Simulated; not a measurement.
# Cu2Ti4S8, PBE: a self-consistent calculation at fixed positions

Program: an electronic-structure code (development build), plane waves with its own PAW datasets. The cell is strained, with displaced atoms. It was generated, and needn't be a real material.

## Input

Lengths are in Å, energies in eV and positions fractional. Keys for the starting density, mixing and convergence are left out.

```yaml
crystal:
  lattice:
    - [0.076927, 5.039622, 5.000866]
    - [5.001527, 0.049794, 5.028]
    - [4.98935, 5.054579, 0.061971]
  atoms:
    - { symbol: Cu, position: [0.104235, 0.182306, 0.129742] }
    - { symbol: Cu, position: [0.89342, 0.902753, 0.837837] }
    - { symbol: Ti, position: [0.473945, 0.540448, 0.515446] }
    - { symbol: Ti, position: [0.982818, 0.522998, 0.484767] }
    - { symbol: Ti, position: [0.480993, 0.482636, 0.023921] }
    - { symbol: Ti, position: [0.488724, 0.005789, 0.522182] }
    - { symbol: S, position: [0.263354, 0.273759, 0.204536] }
    - { symbol: S, position: [0.264381, 0.756162, 0.72582] }
    - { symbol: S, position: [0.277895, 0.26415, 0.690893] }
    - { symbol: S, position: [0.76506, 0.293944, 0.73996] }
    - { symbol: S, position: [0.74044, 0.254972, 0.25965] }
    - { symbol: S, position: [0.784708, 0.718729, 0.74501] }
    - { symbol: S, position: [0.276766, 0.703652, 0.270502] }
    - { symbol: S, position: [0.795095, 0.685086, 0.265373] }
kpoints:
  mp_grid: { grid: [3, 3, 3], shift: [0.0, 0.5, 0.0] }
magnetization:
  spin_polarized: false
scf:
  occupations: { method: fermi_dirac }
  lower_state_search: "off"
hamiltonian:
  pseudopotentials: { kind: paw }
  xc: pbe
basis:
  ecutwfc: 420
```

## Result

- Free energy: -30477.9326 eV per cell, -2176.9952 eV per atom (its zero depends on the PAW datasets)
- Energy extrapolated to zero smearing: -30477.7895 eV per cell
- Valence electrons: 134
- k-points at the start of the run: 14
- Spin: not polarised

Electrons near each atom are the smooth valence density's integral over a sphere (radii in Å: Cu 1.40, Ti 1.40, S 1.32). The spheres may overlap, only waves up to 11 Å⁻¹ are summed, and the values aren't ionic charges.

| Atom | Electrons |
|---|---|
| Cu 1 | 19.09 |
| Cu 2 | 18.81 |
| Ti 3 | 11.37 |
| Ti 4 | 11.60 |
| Ti 5 | 11.25 |
| Ti 6 | 11.06 |
| S 7 | 5.88 |
| S 8 | 5.75 |
| S 9 | 5.58 |
| S 10 | 5.58 |
| S 11 | 5.52 |
| S 12 | 5.45 |
| S 13 | 5.54 |
| S 14 | 5.59 |

Long-wave Fourier components of the smooth valence density, as its integral over the cell times exp(-iG·r), in electrons:

| h k l | d, Å | Re | Im |
|---|---|---|---|
| 1 1 1 | 5.832 | -4.96 | 6.22 |
| 0 1 0 | 5.755 | -5.00 | -3.82 |
| 0 0 1 | 5.736 | -2.06 | 1.90 |
| 1 0 0 | 5.712 | 7.51 | -2.35 |
| 1 0 1 | 5.022 | -0.24 | -0.84 |
| 1 1 0 | 4.983 | 0.69 | 1.32 |
| 0 1 1 | 4.956 | -8.23 | 0.20 |
| 1 1 2 | 3.550 | -30.5 | 3.09 |
| 2 1 1 | 3.549 | -30.2 | 6.61 |
| 1 2 1 | 3.546 | -28.9 | 5.24 |
| 0 1 -1 | 3.525 | 29.7 | -19.2 |
| 1 -1 0 | 3.505 | 28.0 | 5.85 |
| 1 0 -1 | 3.483 | 29.8 | -1.26 |
| 2 1 2 | 3.044 | -30.2 | -1.75 |

This state isn't known to be the ground state.
